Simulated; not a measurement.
# Pb2Ag2Br2O2, PBE: a self-consistent calculation at fixed positions

Program: an electronic-structure code (development build), plane waves with its own PAW datasets. The cell matches entry 1509154 of the Crystallography Open Database, at 0.991 times its volume per atom.

## Input

Lengths are in Å, energies in eV and positions fractional. Keys for the starting density, mixing and convergence are left out.

```yaml
crystal:
  lattice:
    - [3.969102, 0.0, 0.0]
    - [0.0, 3.969102, 0.0]
    - [0.0, 0.0, 11.036916]
  atoms:
    - { symbol: Pb, position: [0.25, 0.25, 0.8912] }
    - { symbol: Pb, position: [0.75, 0.75, 0.1088] }
    - { symbol: Ag, position: [0.25, 0.25, 0.3447] }
    - { symbol: Ag, position: [0.75, 0.75, 0.6553] }
    - { symbol: Br, position: [0.25, 0.25, 0.596] }
    - { symbol: Br, position: [0.75, 0.75, 0.404] }
    - { symbol: O, position: [0.75, 0.25, 0.0] }
    - { symbol: O, position: [0.25, 0.75, 0.0] }
kpoints:
  mp_grid: { grid: [5, 5, 2], shift: [0.5, 0.5, 0.0] }
magnetization:
  spin_polarized: false
scf:
  occupations: { method: methfessel_paxton, width: 0.129 }
  lower_state_search: "off"
hamiltonian:
  pseudopotentials: { kind: paw }
  xc: pbe
basis:
  ecutwfc: 420
```

## Result

- Free energy: -45694.3722 eV per cell, -5711.7965 eV per atom (its zero depends on the PAW datasets)
- Energy extrapolated to zero smearing: -45694.3722 eV per cell
- Valence electrons: 92
- k-points at the start of the run: 12
- Spin: not polarised

Electrons near each atom are the smooth valence density's integral over a sphere (radii in Å: Pb 1.40, Ag 1.40, Br 1.40, O 0.95). The spheres may overlap, only waves up to 11 Å⁻¹ are summed, and the values aren't ionic charges.

| Atom | Electrons |
|---|---|
| Pb 1 | 11.99 |
| Pb 2 | 11.99 |
| Ag 3 | 17.86 |
| Ag 4 | 17.86 |
| Br 5 | 6.10 |
| Br 6 | 6.10 |
| O 7 | 5.63 |
| O 8 | 5.63 |

Long-wave Fourier components of the smooth valence density, as its integral over the cell times exp(-iG·r), in electrons:

| h k l | d, Å | Re | Im |
|---|---|---|---|
| 0 0 1 | 11.037 | 0.92 | 0.00 |
| 0 0 2 | 5.519 | 7.26 | 0.00 |
| 0 1 1 | 3.735 | -7.78 | 0.00 |
| 0 1 -1 | 3.735 | 7.78 | 0.00 |
| 1 0 1 | 3.735 | -7.78 | 0.00 |
| 1 0 -1 | 3.735 | 7.78 | 0.00 |
| 0 0 3 | 3.679 | 31.5 | 0.00 |
| 0 1 2 | 3.222 | 34.4 | 0.00 |
| 0 1 -2 | 3.222 | -34.4 | 0.00 |
| 1 0 2 | 3.222 | 34.4 | 0.00 |
| 1 0 -2 | 3.222 | -34.4 | 0.00 |
| 1 1 0 | 2.807 | -34.4 | 0.00 |
| 1 -1 0 | 2.807 | 34.4 | 0.00 |
| 0 0 4 | 2.759 | -25.0 | 0.00 |

This state isn't known to be the ground state.
